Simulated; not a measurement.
# Na4NO3Pt2, r2SCAN: a self-consistent calculation at fixed positions

Program: an electronic-structure code (development build), plane waves with its own PAW datasets. The cell is a crystal's, with a point defect. It was generated, and needn't be a real material.

## Input

Lengths are in Å, energies in eV and positions fractional. Keys for the starting density, mixing and convergence are left out.

```yaml
crystal:
  lattice:
    - [-2.381707, 1.697906, 4.873842]
    - [4.757699, -0.108751, 0.032645]
    - [-0.147958, 6.450603, 0.040181]
  atoms:
    - { symbol: Na, position: [0.632481, 0.314156, 0.846925] }
    - { symbol: Na, position: [0.639903, 0.30645, 0.349642] }
    - { symbol: Na, position: [0.363782, 0.671942, 0.658517] }
    - { symbol: Na, position: [0.356545, 0.685524, 0.167736] }
    - { symbol: "N", position: [0.710686, 0.840114, 0.324544] }
    - { symbol: O, position: [0.729553, 0.855083, 0.81301] }
    - { symbol: O, position: [0.27457, 0.133687, 0.193116] }
    - { symbol: O, position: [0.28454, 0.140608, 0.674432] }
    - { symbol: Pt, position: [0.98998, 0.979623, 0.992588] }
    - { symbol: Pt, position: [0.003238, 0.992459, 0.501745] }
kpoints:
  mp_grid: { grid: [4, 4, 3], shift: [0.0, 0.0, 0.0] }
magnetization:
  spin_polarized: false
scf:
  occupations: { method: fermi_dirac, width: 0.0356 }
  lower_state_search: "off"
hamiltonian:
  pseudopotentials: { kind: paw }
  xc: r2scan
basis:
  ecutwfc: 500
```

## Result

- Free energy: -33119.0364 eV per cell, -3311.9036 eV per atom (its zero depends on the PAW datasets)
- Energy extrapolated to zero smearing: -33119.0273 eV per cell
- Valence electrons: 95
- k-points at the start of the run: 26
- Spin: not polarised

Electrons near each atom are the smooth valence density's integral over a sphere (radii in Å: Na 1.40, N 1.02, O 0.95, Pt 1.40). The spheres may overlap, only waves up to 11 Å⁻¹ are summed, and the values aren't ionic charges.

| Atom | Electrons |
|---|---|
| Na 1 | 8.34 |
| Na 2 | 8.42 |
| Na 3 | 8.40 |
| Na 4 | 8.38 |
| N 5 | 4.66 |
| O 6 | 5.68 |
| O 7 | 5.64 |
| O 8 | 5.65 |
| Pt 9 | 16.97 |
| Pt 10 | 17.11 |

Long-wave Fourier components of the smooth valence density, as its integral over the cell times exp(-iG·r), in electrons:

| h k l | d, Å | Re | Im |
|---|---|---|---|
| 0 0 1 | 6.096 | -1.07 | 1.47 |
| 1 0 0 | 4.880 | 5.17 | -0.63 |
| 1 0 1 | 4.609 | -1.03 | 2.37 |
| 0 1 0 | 4.298 | 27.9 | 1.74 |
| 1 -1 0 | 4.250 | 27.5 | -2.95 |
| 1 -1 1 | 3.833 | -0.69 | 2.53 |
| 0 1 1 | 3.690 | -0.27 | 2.15 |
| 0 1 -1 | 3.358 | 0.60 | 0.76 |
| 1 0 -1 | 3.320 | 2.35 | 1.25 |
| 1 -1 -1 | 3.219 | 0.59 | -2.57 |
| 1 0 2 | 3.072 | -0.30 | 2.99 |
| 0 0 2 | 3.048 | 0.16 | 0.88 |
| 2 -1 1 | 2.758 | -1.16 | 1.76 |
| 1 1 1 | 2.728 | -2.12 | 1.69 |

This state isn't known to be the ground state.
